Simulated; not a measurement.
# Mo2Lu2B2, HSE06: a self-consistent calculation at fixed positions

Program: an electronic-structure code (development build), plane waves with its own PAW datasets. The cell is a known structure type with other elements put in, at an estimated volume. It was generated, and needn't be a real material.

## Input

Lengths are in Å, energies in eV and positions fractional. Keys for the starting density, mixing and convergence are left out.

```yaml
crystal:
  lattice:
    - [3.476108, 0.0, 0.0]
    - [1.738054, -7.549102, 0.0]
    - [0.0, 0.0, -3.367968]
  atoms:
    - { symbol: Mo, position: [0.91002, 0.17996, 0.75] }
    - { symbol: Mo, position: [0.08998, 0.82004, 0.25] }
    - { symbol: Lu, position: [0.30058, 0.39884, 0.25] }
    - { symbol: Lu, position: [0.69942, 0.60116, 0.75] }
    - { symbol: B, position: [0.4645, 0.071, 0.25] }
    - { symbol: B, position: [0.5355, 0.929, 0.75] }
kpoints:
  mp_grid: { grid: [3, 1, 3], shift: [0, 0, 0] }
magnetization:
  spin_polarized: false
scf:
  occupations: { method: fermi_dirac, width: 0.0298 }
hamiltonian:
  pseudopotentials: { kind: paw }
  xc: hse06
basis:
  ecutwfc: 420
```

## Result

The hybrid ran on the mesh above. Its free energy and density were then corrected to a 5×3×5 mesh, by adding the change that a PBE run showed between the two meshes.

- Free energy: -39690.3758 eV per cell, -6615.0626 eV per atom (its zero depends on the PAW datasets)
- Valence electrons: 84
- k-points at the start of the run: 4
- Spin: not polarised

Electrons near each atom are the smooth valence density's integral over a sphere (radii in Å: Mo 1.40, Lu 1.40, B 1.15). The spheres may overlap, only waves up to 11 Å⁻¹ are summed, and the values aren't ionic charges.

| Atom | Electrons |
|---|---|
| Mo 1 | 12.54 |
| Mo 2 | 12.54 |
| Lu 3 | 23.36 |
| Lu 4 | 23.36 |
| B 5 | 2.76 |
| B 6 | 2.76 |

Long-wave Fourier components of the smooth valence density, as its integral over the cell times exp(-iG·r), in electrons:

| h k l | d, Å | Re | Im |
|---|---|---|---|
| 0 1 0 | 7.549 | -22.0 | 0.00 |
| 0 2 0 | 3.775 | 1.45 | 0.00 |
| 0 1 1 | 3.076 | -7.72 | 0.00 |
| 0 1 -1 | 3.076 | 7.72 | 0.00 |
| 1 2 0 | 2.860 | 23.4 | 0.00 |
| 1 -1 0 | 2.860 | 23.4 | 0.00 |
| 0 3 0 | 2.516 | -1.09 | 0.00 |
| 0 2 1 | 2.513 | 37.1 | 0.00 |
| 0 2 -1 | 2.513 | -37.1 | 0.00 |
| 1 0 1 | 2.388 | -34.6 | 0.00 |
| 1 0 -1 | 2.388 | 34.6 | 0.00 |
| 1 1 1 | 2.388 | 34.6 | 0.00 |
| 1 1 -1 | 2.388 | -34.6 | 0.00 |
| 1 3 0 | 2.280 | -38.9 | 0.00 |

This state isn't known to be the ground state.
